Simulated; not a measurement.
# Tm2Ga4, a composed functional: a self-consistent calculation at fixed positions

Program: an electronic-structure code (development build), plane waves with its own PAW datasets. The cell is strained, with displaced atoms. It was generated, and needn't be a real material.

## Input

Lengths are in Å, energies in eV and positions fractional. Keys for the starting density, mixing and convergence are left out.

```yaml
crystal:
  lattice:
    - [-2.149692, 3.447768, 4.064323]
    - [4.217623, -0.020977, -0.02468]
    - [2.115335, 3.454189, -4.087686]
  atoms:
    - { symbol: Tm, position: [0.791683, 0.534782, 0.696498] }
    - { symbol: Tm, position: [0.167296, 0.396562, 0.350328] }
    - { symbol: Ga, position: [0.167187, 0.140708, 0.864687] }
    - { symbol: Ga, position: [0.638833, 0.195687, 0.317917] }
    - { symbol: Ga, position: [0.814607, 0.890856, 0.121405] }
    - { symbol: Ga, position: [0.406474, 0.839681, 0.720551] }
kpoints:
  mp_grid: { grid: [4, 5, 4], shift: [0.0, 0.5, 0.5] }
magnetization:
  spin_polarized: false
scf:
  occupations: { method: methfessel_paxton, width: 0.0852 }
  lower_state_search: "off"
hamiltonian:
  pseudopotentials: { kind: paw }
  xc: { exchange: { rpw86: 0.3, slater: 0.7 }, correlation: lyp }
basis:
  ecutwfc: 420
```

## Result

- Free energy: -40271.8816 eV per cell, -6711.9803 eV per atom (its zero depends on the PAW datasets)
- Energy extrapolated to zero smearing: -40271.8929 eV per cell
- Valence electrons: 98
- k-points at the start of the run: 40
- Spin: not polarised

Electrons near each atom are the smooth valence density's integral over a sphere (radii in Å: Tm 1.40, Ga 1.40). The spheres may overlap, only waves up to 11 Å⁻¹ are summed, and the values aren't ionic charges.

| Atom | Electrons |
|---|---|
| Tm 1 | 20.99 |
| Tm 2 | 21.01 |
| Ga 3 | 12.19 |
| Ga 4 | 12.20 |
| Ga 5 | 12.26 |
| Ga 6 | 12.15 |

Long-wave Fourier components of the smooth valence density, as the integral over the cell of the density times exp(-iG·r), in electrons:

| h k l | d, Å | Re | Im |
|---|---|---|---|
| 0 0 1 | 5.278 | -9.40 | 4.26 |
| 1 0 0 | 5.243 | 8.44 | 4.96 |
| 1 0 -1 | 4.063 | 6.78 | 6.50 |
| 1 -1 -1 | 3.761 | -10.3 | 0.22 |
| 0 1 0 | 3.725 | -8.08 | -9.33 |
| 1 -1 0 | 3.615 | 1.74 | 3.44 |
| 0 1 1 | 3.583 | 2.42 | 3.58 |
| 1 0 1 | 3.451 | 1.01 | -1.90 |
| 2 -1 -1 | 2.709 | -31.3 | -5.97 |
| 1 -1 -2 | 2.705 | 26.0 | 6.39 |
| 0 1 -1 | 2.692 | 34.0 | 8.50 |
| 1 1 0 | 2.670 | -21.1 | -8.23 |
| 0 0 2 | 2.639 | -30.0 | 8.00 |
| 2 0 0 | 2.621 | -28.1 | -6.88 |

This state isn't known to be the ground state. Spin polarisation was switched off, and a magnetic state may lie much lower.
